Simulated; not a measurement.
# Ti2O6Th, a composed functional: a self-consistent calculation at fixed positions

Program: an electronic-structure code (development build), plane waves with its own PAW datasets. The cell is disordered. It was generated, and needn't be a real material.

## Input

Lengths are in Å, energies in eV and positions fractional. Keys for the starting density, mixing and convergence are left out.

```yaml
crystal:
  lattice:
    - [5.365689, 0.86019, -1.269141]
    - [0.157556, 4.382172, -0.274182]
    - [0.251961, -0.191167, 5.408597]
  atoms:
    - { symbol: Ti, position: [0.169909, 0.725145, 0.404223] }
    - { symbol: Ti, position: [0.077073, 0.201346, 0.031043] }
    - { symbol: O, position: [0.543028, 0.106365, 0.065809] }
    - { symbol: O, position: [0.166994, 0.595229, 0.817363] }
    - { symbol: Th, position: [0.602552, 0.130334, 0.588859] }
    - { symbol: O, position: [0.889137, 0.752675, 0.931598] }
    - { symbol: O, position: [0.392386, 0.830786, 0.869237] }
    - { symbol: O, position: [0.728258, 0.757012, 0.18294] }
    - { symbol: O, position: [0.816524, 0.5538, 0.459794] }
kpoints:
  mp_grid: { grid: [4, 4, 4], shift: [0.5, 0.5, 0.0] }
magnetization:
  spin_polarized: false
scf:
  occupations: { method: fermi_dirac, width: 0.0773 }
  lower_state_search: "off"
hamiltonian:
  pseudopotentials: { kind: paw }
  xc: { exchange: { rpw86: 0.25, pbe: 0.75 }, correlation: lda }
basis:
  ecutwfc: 420
```

## Result

- Free energy: -21868.1960 eV per cell, -2429.7996 eV per atom (its zero depends on the PAW datasets)
- Energy extrapolated to zero smearing: -21868.0948 eV per cell
- Valence electrons: 72
- k-points at the start of the run: 32
- Spin: not polarised

Electrons near each atom are the smooth valence density's integral over a sphere (radii in Å: Ti 1.40, O 0.95, Th 1.40). The spheres may overlap, only waves up to 11 Å⁻¹ are summed, and the values aren't ionic charges.

| Atom | Electrons |
|---|---|
| Ti 1 | 10.64 |
| Ti 2 | 10.55 |
| O 3 | 5.51 |
| O 4 | 5.51 |
| Th 5 | 8.44 |
| O 6 | 5.51 |
| O 7 | 5.49 |
| O 8 | 5.46 |
| O 9 | 5.55 |

Long-wave Fourier components of the smooth valence density, as its integral over the cell times exp(-iG·r), in electrons:

| h k l | d, Å | Re | Im |
|---|---|---|---|
| 1 0 0 | 5.383 | 5.99 | -1.37 |
| 0 0 1 | 5.312 | 7.54 | -0.68 |
| 0 1 0 | 4.295 | 3.42 | 11.7 |
| 1 0 -1 | 4.157 | -0.59 | 0.37 |
| 1 1 0 | 3.716 | -8.63 | 6.07 |
| 1 0 1 | 3.491 | 6.49 | -5.19 |
| 0 1 -1 | 3.442 | 7.65 | -4.59 |
| 1 1 -1 | 3.324 | -5.79 | -8.90 |
| 0 1 1 | 3.246 | 8.96 | -5.52 |
| 1 -1 0 | 3.085 | -10.9 | -3.27 |
| 1 1 1 | 2.826 | -10.8 | -2.99 |
| 1 -1 -1 | 2.735 | 12.3 | 15.1 |
| 2 0 0 | 2.691 | -2.67 | -9.89 |
| 0 0 2 | 2.656 | 13.0 | 7.25 |

This state isn't known to be the ground state.
